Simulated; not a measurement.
# Au, PBE: a self-consistent calculation at fixed positions

Program: an electronic-structure code (development build), plane waves with its own PAW datasets. The system is an isolated atom, molecule or cluster in a periodic box.

## Input

Lengths are in Å, energies in eV and positions fractional. Keys for the starting density, mixing and convergence are left out.

```yaml
crystal:
  lattice:
    - [7.922454, 0.0, 0.0]
    - [0.0, 5.327756, 0.0]
    - [0.0, 0.0, 9.251736]
  atoms:
    - { symbol: Au, position: [0.927785, 0.41881, 0.35635] }
kpoints:
  mp_grid: { grid: [1, 1, 1], shift: [0.0, 0.0, 0.0] }
magnetization:
  spin_polarized: false
scf:
  occupations: { method: fermi_dirac }
  lower_state_search: "off"
hamiltonian:
  pseudopotentials: { kind: paw }
  xc: pbe
basis:
  ecutwfc: 420
```

## Result

- Free energy: -13146.4142 eV per cell, -13146.4142 eV per atom (its zero depends on the PAW datasets)
- Energy extrapolated to zero smearing: -13146.3447 eV per cell
- Valence electrons: 19
- k-points at the start of the run: 1
- Spin: not polarised

Electrons near each atom are the smooth valence density's integral over a sphere (radii in Å: Au 1.40). The spheres may overlap, only waves up to 11 Å⁻¹ are summed, and the values aren't ionic charges.

| Atom | Electrons |
|---|---|
| Au 1 | 17.53 |

Long-wave Fourier components of the smooth valence density, as its integral over the cell times exp(-iG·r), in electrons:

| h k l | d, Å | Re | Im |
|---|---|---|---|
| 0 0 1 | 9.252 | -11.1 | -14.1 |
| 1 0 0 | 7.923 | 15.8 | 7.71 |
| 1 0 1 | 6.018 | -3.55 | -16.3 |
| 1 0 -1 | 6.018 | -15.0 | 7.24 |
| 0 1 0 | 5.328 | -14.0 | -7.84 |
| 0 0 2 | 4.626 | -3.56 | 14.9 |
| 0 1 1 | 4.617 | 2.40 | 15.1 |
| 0 1 -1 | 4.617 | 14.1 | -5.84 |
| 1 1 0 | 4.421 | -8.55 | -12.3 |
| 1 -1 0 | 4.421 | -15.0 | 0.84 |
| 1 0 2 | 3.995 | -9.10 | 11.1 |
| 1 0 -2 | 3.995 | 3.12 | -14.0 |
| 1 1 1 | 3.989 | -4.16 | 13.7 |
| 1 1 -1 | 3.989 | 14.3 | 0.88 |

This state isn't known to be the ground state.
